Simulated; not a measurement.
# O6V4, a composed functional: a self-consistent calculation at fixed positions

Program: an electronic-structure code (development build), plane waves with its own PAW datasets. The cell is strained, with displaced atoms. It was generated, and needn't be a real material.

## Input

Lengths are in Å, energies in eV and positions fractional. Keys for the starting density, mixing and convergence are left out.

```yaml
crystal:
  lattice:
    - [4.30599398, 2.46683166, 0.09891049]
    - [4.29278415, -2.44411984, -0.04412772]
    - [5.54106719, -0.11817026, -4.55516195]
  atoms:
    - { symbol: O, position: [0.19029669, 0.49288276, 0.24690566] }
    - { symbol: O, position: [0.50514152, 0.80927516, 0.24745339] }
    - { symbol: O, position: [0.8118781, 0.49241071, 0.75112809] }
    - { symbol: O, position: [0.49569667, 0.20013089, 0.7477186] }
    - { symbol: O, position: [0.19128814, 0.80117866, 0.7542851] }
    - { symbol: O, position: [0.79987384, 0.18463701, 0.26111245] }
    - { symbol: V, position: [0.78103058, 0.76831492, 0.95231004] }
    - { symbol: V, position: [0.22774574, 0.226993, 0.54391276] }
    - { symbol: V, position: [0.22814921, 0.24333439, 0.03895039] }
    - { symbol: V, position: [0.76232552, 0.76821811, 0.45949297] }
kpoints:
  mp_grid: { grid: [5, 5, 4], shift: [0.5, 0.5, 0.5] }
magnetization:
  spin_polarized: false
scf:
  occupations: { method: fermi_dirac }
  lower_state_search: "off"
hamiltonian:
  pseudopotentials: { kind: paw }
  xc: { exchange: r2scan, correlation: pbe }
basis:
  ecutwfc: 500
```

## Result

- Free energy: -15076.8645 eV per cell, -1507.6864 eV per atom (its zero depends on the PAW datasets)
- Energy extrapolated to zero smearing: -15076.7730 eV per cell
- Valence electrons: 88
- k-points at the start of the run: 50
- Spin: not polarised

Electrons near each atom are the smooth valence density's integral over a sphere (radii in Å: O 0.95, V 1.40). The spheres may overlap, only waves up to 11 Å⁻¹ are summed, and the values aren't ionic charges.

| Atom | Electrons |
|---|---|
| O 1 | 5.85 |
| O 2 | 5.82 |
| O 3 | 5.86 |
| O 4 | 5.82 |
| O 5 | 6.36 |
| O 6 | 6.28 |
| V 7 | 14.51 |
| V 8 | 14.76 |
| V 9 | 14.23 |
| V 10 | 14.85 |

Long-wave Fourier components of the smooth valence density, as its integral over the cell times exp(-iG·r), in electrons:

| h k l | d, Å | Re | Im |
|---|---|---|---|
| 0 0 1 | 4.585 | -0.13 | 0.78 |
| 1 1 1 | 4.156 | -0.06 | 2.10 |
| 0 1 1 | 4.095 | -1.08 | -0.05 |
| 1 0 1 | 3.990 | 1.25 | -0.09 |
| 1 0 0 | 3.751 | 2.31 | 0.09 |
| 0 1 0 | 3.576 | 0.85 | -0.43 |
| 1 1 2 | 3.567 | -37.8 | 0.18 |
| 1 1 0 | 2.749 | -28.1 | 0.88 |
| 0 1 2 | 2.710 | -10.1 | 0.54 |
| 1 0 2 | 2.585 | -9.69 | 0.20 |
| 2 1 2 | 2.475 | -7.01 | -0.18 |
| 1 2 2 | 2.470 | -6.33 | -0.23 |
| 1 -1 0 | 2.452 | 17.0 | 0.54 |
| 1 0 -1 | 2.394 | 0.46 | -1.21 |

This state isn't known to be the ground state.
